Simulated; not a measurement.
# Cu2TiSnS4, LDA: a self-consistent calculation at fixed positions

Program: an electronic-structure code (development build), plane waves with its own PAW datasets. The cell is a known structure type with other elements put in, at an estimated volume. It was generated, and needn't be a real material.

## Input

Lengths are in Å, energies in eV and positions fractional. Keys for the starting density, mixing and convergence are left out.

```yaml
crystal:
  lattice:
    - [0.0, 5.47898964, 0.0]
    - [5.47898964, 0.0, 0.0]
    - [2.73949432, 2.73949432, -5.39202146]
  atoms:
    - { symbol: Cu, position: [0.75, 0.25, 0.5] }
    - { symbol: Cu, position: [0.25, 0.75, 0.5] }
    - { symbol: Ti, position: [0.0, 0.0, 0.0] }
    - { symbol: Sn, position: [0.5, 0.5, 0.0] }
    - { symbol: S, position: [0.62593, 0.62593, 0.25976] }
    - { symbol: S, position: [0.37407, 0.88569, 0.74024] }
    - { symbol: S, position: [0.11431, 0.11431, 0.25976] }
    - { symbol: S, position: [0.88569, 0.37407, 0.74024] }
kpoints:
  mp_grid: { grid: [4, 4, 4], shift: [0.0, 0.0, 0.0] }
magnetization:
  spin_polarized: false
scf:
  occupations: { method: fermi_dirac }
hamiltonian:
  pseudopotentials: { kind: paw }
  xc: lda
basis:
  ecutwfc: 420
```

## Result

- Free energy: -24923.3987 eV per cell, -3115.4248 eV per atom (its zero depends on the PAW datasets)
- Energy extrapolated to zero smearing: -24923.3201 eV per cell
- Valence electrons: 88
- k-points at the start of the run: 13
- Spin: not polarised

Electrons near each atom are the smooth valence density's integral over a sphere (radii in Å: Cu 1.40, Ti 1.40, Sn 1.40, S 1.32). The spheres may overlap, only waves up to 11 Å⁻¹ are summed, and the values aren't ionic charges.

| Atom | Electrons |
|---|---|
| Cu 1 | 18.70 |
| Cu 2 | 18.70 |
| Ti 3 | 11.09 |
| Sn 4 | 12.48 |
| S 5 | 5.47 |
| S 6 | 5.47 |
| S 7 | 5.47 |
| S 8 | 5.47 |

Long-wave Fourier components of the smooth valence density, as its integral over the cell times exp(-iG·r), in electrons:

| h k l | d, Å | Re | Im |
|---|---|---|---|
| 0 0 1 | 5.392 | -14.4 | 0.00 |
| 0 1 0 | 4.885 | -0.89 | 0.00 |
| 0 1 1 | 4.885 | -0.89 | 0.00 |
| 1 0 0 | 4.885 | -0.89 | 0.00 |
| 1 0 1 | 4.885 | -0.89 | 0.00 |
| 1 1 1 | 3.874 | -13.7 | 0.00 |
| 1 -1 0 | 3.874 | -13.7 | 0.00 |
| 1 1 0 | 3.146 | 45.7 | -11.4 |
| 1 -1 1 | 3.146 | 45.7 | -11.4 |
| 1 -1 -1 | 3.146 | 45.7 | 11.4 |
| 1 1 2 | 3.146 | 45.7 | 11.4 |
| 0 1 2 | 3.006 | -1.16 | 0.00 |
| 0 1 -1 | 3.006 | -1.16 | 0.00 |
| 1 0 2 | 3.006 | -1.16 | 0.00 |

This state isn't known to be the ground state.
